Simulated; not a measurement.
# O6Na4K2B2, LDA: a self-consistent calculation at fixed positions

Program: an electronic-structure code (development build), plane waves with its own PAW datasets. The cell is strained, with displaced atoms. It was generated, and needn't be a real material.

## Input

Lengths are in Å, energies in eV and positions fractional. Keys for the starting density, mixing and convergence are left out.

```yaml
crystal:
  lattice:
    - [6.11909, 0.02317, -0.046225]
    - [0.021494, 5.620377, 0.069703]
    - [-0.042619, 0.06928, 5.450947]
  atoms:
    - { symbol: O, position: [0.254243, 0.747204, 0.059465] }
    - { symbol: O, position: [0.747126, 0.262132, 0.973983] }
    - { symbol: Na, position: [0.498148, 0.749175, 0.376955] }
    - { symbol: Na, position: [0.019401, 0.760861, 0.375851] }
    - { symbol: Na, position: [0.979073, 0.269364, 0.619874] }
    - { symbol: Na, position: [0.519317, 0.232297, 0.631042] }
    - { symbol: O, position: [0.241738, 0.961896, 0.636867] }
    - { symbol: O, position: [0.264881, 0.544497, 0.672797] }
    - { symbol: O, position: [0.75451, 0.026579, 0.340373] }
    - { symbol: O, position: [0.749701, 0.459613, 0.335748] }
    - { symbol: K, position: [0.769431, 0.752832, 0.921468] }
    - { symbol: K, position: [0.248364, 0.246722, 0.072191] }
    - { symbol: B, position: [0.256306, 0.743195, 0.785413] }
    - { symbol: B, position: [0.741479, 0.270131, 0.216806] }
kpoints:
  mp_grid: { grid: [3, 3, 4], shift: [0.0, 0.5, 0.0] }
magnetization:
  spin_polarized: false
scf:
  occupations: { method: fermi_dirac }
  lower_state_search: "off"
hamiltonian:
  pseudopotentials: { kind: paw }
  xc: lda
basis:
  ecutwfc: 420
```

## Result

- Free energy: -12502.2423 eV per cell, -893.0173 eV per atom (its zero depends on the PAW datasets)
- Energy extrapolated to zero smearing: -12502.2423 eV per cell
- Valence electrons: 96
- k-points at the start of the run: 19
- Spin: not polarised

Electrons near each atom are the smooth valence density's integral over a sphere (radii in Å: O 0.95, Na 1.40, K 1.40, B 1.15). The spheres may overlap, only waves up to 11 Å⁻¹ are summed, and the values aren't ionic charges.

| Atom | Electrons |
|---|---|
| O 1 | 5.71 |
| O 2 | 5.85 |
| Na 3 | 8.57 |
| Na 4 | 8.58 |
| Na 5 | 8.47 |
| Na 6 | 8.48 |
| O 7 | 5.76 |
| O 8 | 5.90 |
| O 9 | 5.72 |
| O 10 | 5.95 |
| K 11 | 7.86 |
| K 12 | 7.86 |
| B 13 | 5.09 |
| B 14 | 5.73 |

Long-wave Fourier components of the smooth valence density, as its integral over the cell times exp(-iG·r), in electrons:

| h k l | d, Å | Re | Im |
|---|---|---|---|
| 1 0 0 | 6.118 | 0.35 | 0.94 |
| 0 1 0 | 5.619 | 0.07 | 0.70 |
| 0 0 1 | 5.449 | -10.1 | -1.17 |
| 1 1 0 | 4.155 | 9.17 | 0.02 |
| 1 -1 0 | 4.122 | -9.53 | -1.06 |
| 1 0 -1 | 4.101 | -10.4 | 0.15 |
| 1 0 1 | 4.038 | 10.7 | -0.49 |
| 0 1 1 | 3.962 | 8.90 | -1.78 |
| 0 1 -1 | 3.863 | -12.5 | -0.04 |
| 1 -1 -1 | 3.334 | 4.77 | 0.27 |
| 1 1 1 | 3.317 | -5.29 | 0.13 |
| 1 1 -1 | 3.291 | -2.42 | 2.70 |
| 1 -1 1 | 3.243 | 4.30 | -1.24 |
| 2 0 0 | 3.059 | -14.1 | 0.47 |

This state isn't known to be the ground state.
